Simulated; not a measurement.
# V2Cu2Li2O8, PBE +U: a self-consistent calculation at fixed positions

Program: an electronic-structure code (development build), plane waves with its own PAW datasets. The cell is a known structure type with other elements put in, at an estimated volume. It was generated, and needn't be a real material.

## Input

Lengths are in Å, energies in eV and positions fractional. Keys for the starting density, mixing and convergence are left out.

```yaml
crystal:
  lattice:
    - [0.0, 5.88966752, 0.0]
    - [5.729501, 0.0, 0.0]
    - [2.8647505, 2.94483376, -4.4349906]
  atoms:
    - { symbol: V, position: [0.637, 0.387, 0.226], spin: 2.0 }
    - { symbol: V, position: [0.363, 0.613, 0.774], spin: -2.0 }
    - { symbol: Cu, position: [0.0, 0.0, 0.0], spin: 1.0 }
    - { symbol: Cu, position: [0.5, 0.0, 0.0], spin: -1.0 }
    - { symbol: Li, position: [0.0, 0.0, 0.5] }
    - { symbol: Li, position: [0.0, 0.5, 0.5] }
    - { symbol: O, position: [0.285, 0.275, 0.45] }
    - { symbol: O, position: [0.765, 0.275, 0.45] }
    - { symbol: O, position: [0.715, 0.725, 0.55] }
    - { symbol: O, position: [0.235, 0.725, 0.55] }
    - { symbol: O, position: [0.25, 0.23, 0.0] }
    - { symbol: O, position: [0.25, 0.77, 0.0] }
    - { symbol: O, position: [0.75, 0.23, 0.0] }
    - { symbol: O, position: [0.75, 0.77, 0.0] }
kpoints:
  mp_grid: { grid: [4, 4, 4], shift: [0.0, 0.0, 0.5] }
magnetization:
  spin_polarized: true
scf:
  occupations: { method: gaussian, width: 0.2401 }
hamiltonian:
  pseudopotentials: { kind: paw }
  xc: pbe
  hubbard:
    projectors: all-electron-ortho-atomic
    sites: [{ species: V, l: d, u: 3.24, j: 0.46 }]
basis:
  ecutwfc: 420
```

## Result

- Free energy: -24023.3729 eV per cell, -1715.9552 eV per atom (its zero depends on the PAW datasets)
- Energy extrapolated to zero smearing: -24023.3608 eV per cell
- Valence electrons: 118
- k-points at the start of the run: 32 (the crystal's symmetry wasn't imposed)
- Spin: collinear
- Total spin moment of the cell: about 0.0 μB

Electrons near each atom are the smooth valence density's integral over a sphere (radii in Å: V 1.40, Cu 1.40, Li 1.40, O 0.95). The spheres may overlap, only waves up to 11 Å⁻¹ are summed, and the values aren't ionic charges. The spin moments are the program's own, from other spheres that don't overlap.

| Atom | Electrons | Spin moment, μB |
|---|---|---|
| V 1 | 13.88 | 0.00 |
| V 2 | 13.88 | 0.00 |
| Cu 3 | 18.88 | 0.57 |
| Cu 4 | 18.88 | -0.57 |
| Li 5 | 3.14 | 0.00 |
| Li 6 | 3.14 | 0.00 |
| O 7 | 5.66 | -0.01 |
| O 8 | 5.66 | 0.01 |
| O 9 | 5.66 | -0.01 |
| O 10 | 5.66 | 0.01 |
| O 11 | 5.70 | 0.00 |
| O 12 | 5.70 | 0.00 |
| O 13 | 5.70 | 0.00 |
| O 14 | 5.70 | 0.00 |

Long-wave Fourier components of the smooth valence density, as its integral over the cell times exp(-iG·r), in electrons:

| h k l | d, Å | Re | Im |
|---|---|---|---|
| 1 0 0 | 4.907 | -10.4 | 0.00 |
| 1 0 1 | 4.907 | 10.4 | 0.00 |
| 0 1 0 | 4.813 | 17.1 | 0.00 |
| 0 1 1 | 4.813 | 17.1 | 0.00 |
| 0 0 1 | 4.435 | 32.2 | 0.00 |
| 1 1 0 | 3.013 | 16.4 | 0.00 |
| 1 1 2 | 3.013 | -16.4 | 0.00 |
| 1 -1 1 | 3.013 | -16.4 | 0.00 |
| 1 -1 -1 | 3.013 | 16.4 | 0.00 |
| 2 0 1 | 2.945 | 8.87 | 0.00 |
| 0 2 1 | 2.865 | 40.9 | 0.00 |
| 1 0 2 | 2.642 | 15.1 | 0.00 |
| 1 0 -1 | 2.642 | -15.1 | 0.00 |
| 0 1 2 | 2.627 | 44.4 | 0.00 |

This state isn't known to be the ground state.
